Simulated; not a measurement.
# HgLu2Ru3B, r2SCAN: a self-consistent calculation at fixed positions

Program: an electronic-structure code (development build), plane waves with its own PAW datasets. The cell is a stack of two films. It was generated, and needn't be a real material.

## Input

Lengths are in Å, energies in eV and positions fractional. Keys for the starting density, mixing and convergence are left out.

```yaml
crystal:
  lattice:
    - [3.945486, -0.014566, 0.010834]
    - [0.014566, -3.937739, 0.003305]
    - [0.024321, -0.007421, 8.83395]
  atoms:
    - { symbol: Hg, position: [0.008511, 0.316995, 0.088159] }
    - { symbol: Lu, position: [0.522201, 0.919037, 0.278776] }
    - { symbol: Lu, position: [0.605146, 0.421325, 0.847252] }
    - { symbol: Ru, position: [0.062547, 0.881535, 0.837524] }
    - { symbol: Ru, position: [0.123378, 0.370193, 0.530855] }
    - { symbol: Ru, position: [0.610052, 0.970299, 0.584574] }
    - { symbol: B, position: [0.133506, 0.887042, 0.572919] }
kpoints:
  mp_grid: { grid: [5, 5, 2], shift: [0.5, 0.5, 0.0] }
magnetization:
  spin_polarized: false
scf:
  occupations: { method: fermi_dirac }
  lower_state_search: "off"
hamiltonian:
  pseudopotentials: { kind: paw }
  xc: r2scan
basis:
  ecutwfc: 500
```

## Result

- Free energy: -61142.9478 eV per cell, -8734.7068 eV per atom (its zero depends on the PAW datasets)
- Energy extrapolated to zero smearing: -61142.8501 eV per cell
- Valence electrons: 121
- k-points at the start of the run: 26
- Spin: not polarised

Electrons near each atom are the smooth valence density's integral over a sphere (radii in Å: Hg 1.40, Lu 1.40, Ru 1.40, B 1.15). The spheres may overlap, only waves up to 11 Å⁻¹ are summed, and the values aren't ionic charges.

| Atom | Electrons |
|---|---|
| Hg 1 | 18.75 |
| Lu 2 | 22.71 |
| Lu 3 | 23.09 |
| Ru 4 | 15.20 |
| Ru 5 | 15.35 |
| Ru 6 | 15.58 |
| B 7 | 3.60 |

Long-wave Fourier components of the smooth valence density, as its integral over the cell times exp(-iG·r), in electrons:

| h k l | d, Å | Re | Im |
|---|---|---|---|
| 0 0 1 | 8.834 | 3.03 | 10.8 |
| 0 0 2 | 4.417 | -5.65 | 6.21 |
| 1 0 0 | 3.945 | -8.30 | 7.32 |
| 0 1 0 | 3.938 | 7.33 | -10.7 |
| 1 0 1 | 3.610 | 5.78 | 11.2 |
| 0 1 1 | 3.599 | -13.3 | -23.7 |
| 1 0 -1 | 3.595 | 16.2 | 0.90 |
| 0 1 -1 | 3.594 | -19.3 | 6.32 |
| 1 0 2 | 2.950 | 18.9 | -26.8 |
| 0 0 3 | 2.945 | -26.5 | 23.3 |
| 0 1 2 | 2.942 | -26.4 | -22.4 |
| 0 1 -2 | 2.937 | -3.36 | -13.2 |
| 1 0 -2 | 2.934 | 30.9 | 10.4 |
| 1 1 0 | 2.797 | -11.7 | -12.2 |

This state isn't known to be the ground state.
